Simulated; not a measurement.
# Sc10Pb6, a composed functional: a self-consistent calculation at fixed positions

Program: an electronic-structure code (development build), plane waves with its own PAW datasets. The cell is disordered. It was generated, and needn't be a real material.

## Input

Lengths are in Å, energies in eV and positions fractional. Keys for the starting density, mixing and convergence are left out.

```yaml
crystal:
  lattice:
    - [7.172409, -0.229969, 1.261135]
    - [0.154138, 8.227709, -1.226515]
    - [-0.271291, -0.840743, 6.819946]
  atoms:
    - { symbol: Sc, position: [0.946983, 0.808405, 0.459389] }
    - { symbol: Sc, position: [0.27587, 0.027875, 0.216514] }
    - { symbol: Sc, position: [0.63723, 0.959418, 0.816948] }
    - { symbol: Sc, position: [0.857476, 0.182055, 0.586283] }
    - { symbol: Pb, position: [0.09535, 0.352299, 0.335989] }
    - { symbol: Pb, position: [0.658851, 0.124088, 0.241316] }
    - { symbol: Pb, position: [0.275734, 0.6798, 0.927693] }
    - { symbol: Pb, position: [0.961267, 0.200064, 0.980393] }
    - { symbol: Pb, position: [0.295728, 0.632803, 0.461479] }
    - { symbol: Pb, position: [0.956718, 0.494136, 0.86258] }
    - { symbol: Sc, position: [0.236165, 0.956308, 0.742381] }
    - { symbol: Sc, position: [0.933858, 0.866904, 0.040604] }
    - { symbol: Sc, position: [0.602906, 0.351872, 0.999779] }
    - { symbol: Sc, position: [0.571806, 0.729254, 0.176655] }
    - { symbol: Sc, position: [0.409362, 0.254952, 0.616488] }
    - { symbol: Sc, position: [0.616938, 0.582795, 0.650053] }
kpoints:
  mp_grid: { grid: [3, 3, 3], shift: [0.0, 0.0, 0.0] }
magnetization:
  spin_polarized: false
scf:
  occupations: { method: methfessel_paxton, width: 0.0505 }
  lower_state_search: "off"
hamiltonian:
  pseudopotentials: { kind: paw }
  xc: { exchange: { b88: 0.34, slater: 0.66 }, correlation: lyp }
basis:
  ecutwfc: 420
```

## Result

- Free energy: -90773.2497 eV per cell, -5673.3281 eV per atom (its zero depends on the PAW datasets)
- Energy extrapolated to zero smearing: -90773.2508 eV per cell
- Valence electrons: 194
- k-points at the start of the run: 14
- Spin: not polarised

Electrons near each atom are the smooth valence density's integral over a sphere (radii in Å: Sc 1.40, Pb 1.40). The spheres may overlap, only waves up to 11 Å⁻¹ are summed, and the values aren't ionic charges.

| Atom | Electrons |
|---|---|
| Sc 1 | 9.49 |
| Sc 2 | 9.57 |
| Sc 3 | 9.61 |
| Sc 4 | 9.66 |
| Pb 5 | 12.28 |
| Pb 6 | 12.42 |
| Pb 7 | 12.32 |
| Pb 8 | 12.43 |
| Pb 9 | 12.32 |
| Pb 10 | 12.27 |
| Sc 11 | 9.66 |
| Sc 12 | 9.74 |
| Sc 13 | 9.57 |
| Sc 14 | 9.55 |
| Sc 15 | 9.50 |
| Sc 16 | 9.52 |

Long-wave Fourier components of the smooth valence density, as its integral over the cell times exp(-iG·r), in electrons:

| h k l | d, Å | Re | Im |
|---|---|---|---|
| 0 1 0 | 8.016 | 6.21 | -2.68 |
| 1 0 0 | 7.218 | 7.03 | -0.03 |
| 0 0 1 | 6.568 | 11.7 | 5.33 |
| 0 1 -1 | 5.906 | 11.0 | 9.95 |
| 1 -1 0 | 5.369 | -13.7 | 15.2 |
| 1 1 0 | 5.359 | 16.5 | -0.84 |
| 1 0 1 | 5.210 | 2.72 | 12.0 |
| 1 -1 1 | 4.865 | -0.39 | -5.09 |
| 1 0 -1 | 4.569 | 7.13 | 11.4 |
| 0 1 1 | 4.526 | 2.30 | -6.79 |
| 1 1 -1 | 4.325 | -1.73 | -15.8 |
| 0 2 0 | 4.008 | -12.4 | -10.9 |
| 1 1 1 | 3.999 | 9.54 | -3.56 |
| 0 2 -1 | 3.914 | 7.43 | -4.74 |

This state isn't known to be the ground state.
